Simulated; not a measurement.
# Au2Ag4, r2SCAN: a self-consistent calculation at fixed positions

Program: an electronic-structure code (development build), plane waves with its own PAW datasets. The cell is a known structure type with other elements put in, at an estimated volume. It was generated, and needn't be a real material.

## Input

Lengths are in Å, energies in eV and positions fractional. Keys for the starting density, mixing and convergence are left out.

```yaml
crystal:
  lattice:
    - [0.0, 0.0, 5.149013]
    - [3.337664, -3.337664, 2.574507]
    - [3.337664, 3.337664, -2.574507]
  atoms:
    - { symbol: Au, position: [0.25, 0.0, 0.0] }
    - { symbol: Au, position: [0.75, 0.0, 0.0] }
    - { symbol: Ag, position: [0.66, 0.5, 0.82] }
    - { symbol: Ag, position: [0.16, 0.18, 0.5] }
    - { symbol: Ag, position: [0.34, 0.5, 0.18] }
    - { symbol: Ag, position: [0.84, 0.82, 0.5] }
kpoints:
  mp_grid: { grid: [5, 4, 4], shift: [0.5, 0.5, 0.5] }
magnetization:
  spin_polarized: false
scf:
  occupations: { method: gaussian, width: 0.1119 }
  lower_state_search: "off"
hamiltonian:
  pseudopotentials: { kind: paw }
  xc: r2scan
basis:
  ecutwfc: 500
```

## Result

- Free energy: -56742.1406 eV per cell, -9457.0234 eV per atom (its zero depends on the PAW datasets)
- Energy extrapolated to zero smearing: -56742.1324 eV per cell
- Valence electrons: 114
- k-points at the start of the run: 26
- Spin: not polarised

Electrons near each atom are the smooth valence density's integral over a sphere (radii in Å: Au 1.40, Ag 1.40). The spheres may overlap, only waves up to 11 Å⁻¹ are summed, and the values aren't ionic charges.

| Atom | Electrons |
|---|---|
| Au 1 | 18.07 |
| Au 2 | 18.07 |
| Ag 3 | 18.00 |
| Ag 4 | 18.00 |
| Ag 5 | 18.00 |
| Ag 6 | 18.00 |

Long-wave Fourier components of the smooth valence density, as its integral over the cell times exp(-iG·r), in electrons:

| h k l | d, Å | Re | Im |
|---|---|---|---|
| 0 0 1 | 4.720 | 12.6 | 0.00 |
| 0 1 0 | 4.720 | 12.6 | 0.00 |
| 0 1 1 | 3.338 | 2.43 | 0.00 |
| 0 1 -1 | 3.338 | 2.44 | 0.00 |
| 1 0 1 | 2.583 | -34.2 | 0.00 |
| 1 0 -2 | 2.583 | 34.2 | 0.00 |
| 1 1 1 | 2.583 | 34.2 | 0.00 |
| 1 2 0 | 2.583 | -34.2 | 0.00 |
| 1 2 -1 | 2.583 | 34.2 | 0.00 |
| 1 -1 0 | 2.583 | 34.2 | 0.00 |
| 1 -1 -1 | 2.583 | -34.2 | 0.00 |
| 1 1 -2 | 2.583 | -34.2 | 0.00 |
| 2 1 -1 | 2.575 | 24.5 | 0.00 |
| 0 0 2 | 2.360 | 25.5 | 0.00 |

This state isn't known to be the ground state.
